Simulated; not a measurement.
# Co5Y, PBE: a self-consistent calculation at fixed positions

Program: an electronic-structure code (development build), plane waves with its own PAW datasets. The cell matches entry 1524434 of the Crystallography Open Database, at 0.993 times its volume per atom.

## Input

Lengths are in Å, energies in eV and positions fractional. Keys for the starting density, mixing and convergence are left out.

```yaml
crystal:
  lattice:
    - [4.930833, 0.0, 0.0]
    - [-2.465416, 4.270229, 0.0]
    - [0.0, 0.0, 3.967016]
  atoms:
    - { symbol: Co, position: [0.3333, 0.6667, 0.0] }
    - { symbol: Co, position: [0.6666, 0.3333, 0.0] }
    - { symbol: "Y", position: [0.0, 0.0, 0.0] }
    - { symbol: Co, position: [0.5, 0.0, 0.5] }
    - { symbol: Co, position: [0.5, 0.5, 0.5] }
    - { symbol: Co, position: [0.0, 0.5, 0.5] }
kpoints:
  mp_grid: { grid: [4, 4, 5], shift: [0.0, 0.0, 0.0] }
magnetization:
  spin_polarized: false
scf:
  occupations: { method: fermi_dirac }
  lower_state_search: "off"
hamiltonian:
  pseudopotentials: { kind: paw }
  xc: pbe
basis:
  ecutwfc: 420
```

## Result

- Free energy: -29479.4631 eV per cell, -4913.2439 eV per atom (its zero depends on the PAW datasets)
- Energy extrapolated to zero smearing: -29479.2172 eV per cell
- Valence electrons: 96
- k-points at the start of the run: 21
- Spin: not polarised

Electrons near each atom are the smooth valence density's integral over a sphere (radii in Å: Co 1.39, Y 1.40). The spheres may overlap, only waves up to 11 Å⁻¹ are summed, and the values aren't ionic charges.

| Atom | Electrons |
|---|---|
| Co 1 | 16.90 |
| Co 2 | 16.90 |
| Y 3 | 8.92 |
| Co 4 | 16.91 |
| Co 5 | 16.91 |
| Co 6 | 16.91 |

Long-wave Fourier components of the smooth valence density, as its integral over the cell times exp(-iG·r), in electrons:

| h k l | d, Å | Re | Im |
|---|---|---|---|
| 0 1 0 | 4.270 | -21.7 | 0.00 |
| 1 0 0 | 4.270 | -21.7 | 0.00 |
| 1 -1 0 | 4.270 | -21.7 | 0.00 |
| 0 0 1 | 3.967 | -7.20 | 0.00 |
| 0 1 1 | 2.906 | 5.05 | 0.00 |
| 0 1 -1 | 2.906 | 5.05 | 0.00 |
| 1 0 1 | 2.906 | 5.04 | 0.00 |
| 1 0 -1 | 2.906 | 5.04 | 0.00 |
| 1 -1 1 | 2.906 | 5.04 | 0.00 |
| 1 -1 -1 | 2.906 | 5.04 | 0.00 |
| 1 1 0 | 2.465 | 15.2 | 0.01 |
| 1 -2 0 | 2.465 | 15.2 | 0.01 |
| 2 -1 0 | 2.465 | 15.2 | 0.01 |
| 0 2 0 | 2.135 | 23.3 | 0.00 |

This state isn't known to be the ground state.
